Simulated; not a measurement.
# Au3In3Tm3, a composed functional: a self-consistent calculation at fixed positions

Program: an electronic-structure code (development build), plane waves with its own PAW datasets. The cell is a known structure type with other elements put in, at an estimated volume. It was generated, and needn't be a real material.

## Input

Lengths are in Å, energies in eV and positions fractional. Keys for the starting density, mixing and convergence are left out.

```yaml
crystal:
  lattice:
    - [3.798533, 6.579249, 0.0]
    - [-3.798533, 6.579249, 0.0]
    - [0.0, 0.0, 3.868538]
  atoms:
    - { symbol: Au, position: [0.0, 0.0, 0.5] }
    - { symbol: In, position: [0.74116, 0.25884, 0.0] }
    - { symbol: In, position: [0.25884, 0.0, 0.0] }
    - { symbol: In, position: [0.0, 0.74116, 0.0] }
    - { symbol: Tm, position: [0.40473, 0.59527, 0.5] }
    - { symbol: Tm, position: [0.59527, 0.0, 0.5] }
    - { symbol: Tm, position: [0.0, 0.40473, 0.5] }
    - { symbol: Au, position: [0.3333, 0.3334, 0.0] }
    - { symbol: Au, position: [0.6667, 0.6666, 0.0] }
kpoints:
  mp_grid: { grid: [3, 3, 5], shift: [0.0, 0.0, 0.0] }
magnetization:
  spin_polarized: false
scf:
  occupations: { method: methfessel_paxton, width: 0.0519 }
hamiltonian:
  pseudopotentials: { kind: paw }
  xc: { exchange: r2scan, correlation: pbe }
basis:
  ecutwfc: 500
```

## Result

- Free energy: -95084.8490 eV per cell, -10564.9832 eV per atom (its zero depends on the PAW datasets)
- Energy extrapolated to zero smearing: -95084.8491 eV per cell
- Valence electrons: 165
- k-points at the start of the run: 23 (the crystal's symmetry wasn't imposed)
- Spin: not polarised

Electrons near each atom are the smooth valence density's integral over a sphere (radii in Å: Au 1.40, In 1.40, Tm 1.40). The spheres may overlap, only waves up to 11 Å⁻¹ are summed, and the values aren't ionic charges.

| Atom | Electrons |
|---|---|
| Au 1 | 18.14 |
| In 2 | 11.63 |
| In 3 | 11.63 |
| In 4 | 11.63 |
| Tm 5 | 20.87 |
| Tm 6 | 20.87 |
| Tm 7 | 20.87 |
| Au 8 | 18.01 |
| Au 9 | 18.01 |

Long-wave Fourier components of the smooth valence density, as its integral over the cell times exp(-iG·r), in electrons:

| h k l | d, Å | Re | Im |
|---|---|---|---|
| 1 0 0 | 6.579 | -3.47 | 0.00 |
| 0 1 0 | 6.579 | -3.49 | 0.00 |
| 1 1 0 | 6.579 | -3.47 | 0.00 |
| 0 0 1 | 3.869 | -12.0 | 0.00 |
| 1 -1 0 | 3.799 | 9.01 | 17.4 |
| 2 1 0 | 3.799 | 9.02 | -17.4 |
| 1 2 0 | 3.799 | 9.02 | 17.4 |
| 0 1 1 | 3.335 | -7.42 | 0.00 |
| 0 1 -1 | 3.335 | -7.42 | -0.01 |
| 1 0 1 | 3.335 | -7.41 | 0.00 |
| 1 0 -1 | 3.335 | -7.41 | 0.00 |
| 1 1 1 | 3.335 | -7.41 | 0.00 |
| 1 1 -1 | 3.335 | -7.41 | 0.00 |
| 2 0 0 | 3.290 | 20.5 | 0.00 |

This state isn't known to be the ground state.
